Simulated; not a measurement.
# Pb2Cl2F2, a composed functional: a self-consistent calculation at fixed positions

Program: an electronic-structure code (development build), plane waves with its own PAW datasets. The cell is a known structure type with other elements put in, at an estimated volume, with no exact symmetry. It was generated, and needn't be a real material.

## Input

Lengths are in Å, energies in eV and positions fractional. Keys for the starting density, mixing and convergence are left out.

```yaml
crystal:
  lattice:
    - [4.11751305, 0.027686, 0.02721322]
    - [0.027686, 4.09730154, -0.03793919]
    - [0.04797248, -0.0668816, 7.23191301]
  atoms:
    - { symbol: Pb, position: [0.998114, 0.507655, 0.204658] }
    - { symbol: Pb, position: [0.503606, 0.013484, 0.800569] }
    - { symbol: Cl, position: [0.99357, 0.501373, 0.653536] }
    - { symbol: Cl, position: [0.508783, 0.011087, 0.352942] }
    - { symbol: F, position: [0.504179, 0.500928, 0.0096] }
    - { symbol: F, position: [0.996597, 0.998185, 0.00142] }
kpoints:
  mp_grid: { grid: [5, 5, 3], shift: [0.0, 0.5, 0.0] }
magnetization:
  spin_polarized: false
scf:
  occupations: { method: fermi_dirac }
  lower_state_search: "off"
hamiltonian:
  pseudopotentials: { kind: paw }
  xc: { exchange: r2scan, correlation: pbe }
basis:
  ecutwfc: 500
```

## Result

- Free energy: -27631.3185 eV per cell, -4605.2197 eV per atom (its zero depends on the PAW datasets)
- Energy extrapolated to zero smearing: -27631.3185 eV per cell
- Valence electrons: 56
- k-points at the start of the run: 38
- Spin: not polarised

Electrons near each atom are the smooth valence density's integral over a sphere (radii in Å: Pb 1.40, Cl 1.28, F 0.96). The spheres may overlap, only waves up to 11 Å⁻¹ are summed, and the values aren't ionic charges.

| Atom | Electrons |
|---|---|
| Pb 1 | 11.71 |
| Pb 2 | 11.70 |
| Cl 3 | 6.24 |
| Cl 4 | 6.24 |
| F 5 | 6.73 |
| F 6 | 6.73 |

Long-wave Fourier components of the smooth valence density, as its integral over the cell times exp(-iG·r), in electrons:

| h k l | d, Å | Re | Im |
|---|---|---|---|
| 0 0 1 | 7.231 | 13.3 | -0.45 |
| 1 0 0 | 4.117 | 0.01 | 1.10 |
| 0 1 0 | 4.096 | -0.03 | -0.53 |
| 0 0 2 | 3.615 | -5.27 | -0.23 |
| 1 0 1 | 3.599 | -0.14 | -9.04 |
| 0 1 -1 | 3.593 | -0.68 | -9.59 |
| 1 0 -1 | 3.557 | -0.09 | 9.23 |
| 0 1 1 | 3.536 | 0.94 | 9.82 |
| 1 1 0 | 2.924 | -10.4 | 1.35 |
| 1 -1 0 | 2.884 | -10.2 | -1.13 |
| 0 1 -2 | 2.736 | -0.19 | -13.6 |
| 1 0 2 | 2.735 | -0.53 | -12.9 |
| 1 1 -1 | 2.714 | 10.0 | 0.48 |
| 1 1 1 | 2.707 | 9.90 | -0.22 |

This state isn't known to be the ground state.
